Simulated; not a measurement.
# Ge4Ce4, r2SCAN: a self-consistent calculation at fixed positions

Program: an electronic-structure code (development build), plane waves with its own PAW datasets. The cell is a known structure type with other elements put in, then strained and with its atoms displaced. It was generated, and needn't be a real material.

## Input

Lengths are in Å, energies in eV and positions fractional. Keys for the starting density, mixing and convergence are left out.

```yaml
crystal:
  lattice:
    - [8.538363, 0.01799, -0.111404]
    - [0.008572, 3.98806, 0.026748]
    - [-0.079886, 0.04025, 5.975485]
  atoms:
    - { symbol: Ge, position: [0.029443, 0.237524, 0.600718] }
    - { symbol: Ge, position: [0.465108, 0.734236, 0.092306] }
    - { symbol: Ge, position: [0.537485, 0.278962, 0.893098] }
    - { symbol: Ge, position: [0.946739, 0.7158, 0.418249] }
    - { symbol: Ce, position: [0.184122, 0.223734, 0.12971] }
    - { symbol: Ce, position: [0.312179, 0.696697, 0.621642] }
    - { symbol: Ce, position: [0.685418, 0.283031, 0.392484] }
    - { symbol: Ce, position: [0.836786, 0.75199, 0.901171] }
kpoints:
  mp_grid: { grid: [2, 5, 3], shift: [0.0, 0.0, 0.0] }
magnetization:
  spin_polarized: false
scf:
  occupations: { method: fermi_dirac }
  lower_state_search: standard
hamiltonian:
  pseudopotentials: { kind: paw }
  xc: r2scan
basis:
  ecutwfc: 500
```

## Result

- Free energy: -43575.0128 eV per cell, -5446.8766 eV per atom (its zero depends on the PAW datasets)
- Energy extrapolated to zero smearing: -43574.6238 eV per cell
- Valence electrons: 104
- k-points at the start of the run: 16
- Spin: not polarised

Electrons near each atom are the smooth valence density's integral over a sphere (radii in Å: Ge 1.40, Ce 1.40). The spheres may overlap, only waves up to 11 Å⁻¹ are summed, and the values aren't ionic charges.

| Atom | Electrons |
|---|---|
| Ge 1 | 13.28 |
| Ge 2 | 13.22 |
| Ge 3 | 13.20 |
| Ge 4 | 13.31 |
| Ce 5 | 9.29 |
| Ce 6 | 9.29 |
| Ce 7 | 9.31 |
| Ce 8 | 9.29 |

Long-wave Fourier components of the smooth valence density, as the integral over the cell of the density times exp(-iG·r), in electrons:

| h k l | d, Å | Re | Im |
|---|---|---|---|
| 1 0 0 | 8.536 | 1.25 | 1.43 |
| 0 0 1 | 5.973 | -0.75 | 1.48 |
| 1 0 -1 | 4.956 | -28.4 | -2.02 |
| 1 0 1 | 4.835 | -27.4 | -1.01 |
| 2 0 0 | 4.268 | 22.0 | 3.58 |
| 0 1 0 | 3.988 | -7.09 | -0.23 |
| 1 1 0 | 3.619 | 2.72 | -1.18 |
| 1 -1 0 | 3.607 | 3.77 | -1.41 |
| 2 0 -1 | 3.517 | 1.91 | -4.39 |
| 2 0 1 | 3.430 | 1.18 | 2.16 |
| 0 1 1 | 3.337 | 11.1 | 1.20 |
| 0 1 -1 | 3.296 | -7.75 | 1.50 |
| 1 -1 -1 | 3.120 | 8.14 | -0.22 |
| 1 1 1 | 3.097 | -5.22 | 3.21 |

This state isn't known to be the ground state. Spin polarisation was switched off, and a magnetic state may lie much lower.
